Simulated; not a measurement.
# Ba2Br2F2, PBEsol with spin-orbit coupling: a self-consistent calculation at fixed positions

Program: an electronic-structure code (development build), plane waves with its own PAW datasets. The cell matches entry 9011174 of the Crystallography Open Database, at 0.998 times its volume per atom.

## Input

Lengths are in Å, energies in eV and positions fractional. Keys for the starting density, mixing and convergence are left out.

```yaml
crystal:
  lattice:
    - [4.505666, 0.0, 0.0]
    - [0.0, 4.505666, 0.0]
    - [0.0, 0.0, 7.437148]
  atoms:
    - { symbol: Ba, position: [0.25, 0.25, 0.1911] }
    - { symbol: Ba, position: [0.75, 0.75, 0.8089] }
    - { symbol: Br, position: [0.25, 0.25, 0.6497] }
    - { symbol: Br, position: [0.75, 0.75, 0.3503] }
    - { symbol: F, position: [0.75, 0.25, 0.0] }
    - { symbol: F, position: [0.25, 0.75, 0.0] }
kpoints:
  mp_grid: { grid: [4, 4, 3], shift: [0.5, 0.5, 0.0] }
magnetization:
  noncollinear: true
  spin_orbit: true
scf:
  occupations: { method: fermi_dirac, width: 0.01 }
hamiltonian:
  pseudopotentials: { kind: paw_fr }
  xc: pbesol
basis:
  ecutwfc: 420
```

## Result

- Free energy: -18822.3344 eV per cell, -3137.0557 eV per atom (its zero depends on the PAW datasets)
- Energy extrapolated to zero smearing: -18822.3344 eV per cell
- Valence electrons: 48
- k-points at the start of the run: 6
- Spin: spinor wavefunctions, with every site's spin moment under 0.01 μB

Electrons near each atom are the smooth valence density's integral over a sphere (radii in Å: Ba 1.40, Br 1.40, F 0.96). The spheres may overlap, only waves up to 11 Å⁻¹ are summed, and the values aren't ionic charges.

| Atom | Electrons |
|---|---|
| Ba 1 | 7.34 |
| Ba 2 | 7.34 |
| Br 3 | 6.10 |
| Br 4 | 6.10 |
| F 5 | 6.69 |
| F 6 | 6.69 |

Long-wave Fourier components of the smooth valence density, as its integral over the cell times exp(-iG·r), in electrons:

| h k l | d, Å | Re | Im |
|---|---|---|---|
| 0 0 1 | 7.437 | 12.2 | 0.00 |
| 0 1 1 | 3.854 | -2.53 | 0.00 |
| 0 1 -1 | 3.854 | 2.53 | 0.00 |
| 1 0 1 | 3.854 | -2.53 | 0.00 |
| 1 0 -1 | 3.854 | 2.53 | 0.00 |
| 0 0 2 | 3.719 | 2.65 | 0.00 |
| 1 1 0 | 3.186 | -2.66 | 0.00 |
| 1 -1 0 | 3.186 | 2.66 | 0.00 |
| 1 1 1 | 2.929 | 11.8 | 0.00 |
| 1 1 -1 | 2.929 | 11.8 | 0.00 |
| 1 -1 1 | 2.929 | -11.8 | 0.00 |
| 1 -1 -1 | 2.929 | -11.8 | 0.00 |
| 0 1 2 | 2.868 | -9.28 | 0.00 |
| 0 1 -2 | 2.868 | 9.28 | 0.00 |

This state isn't known to be the ground state.
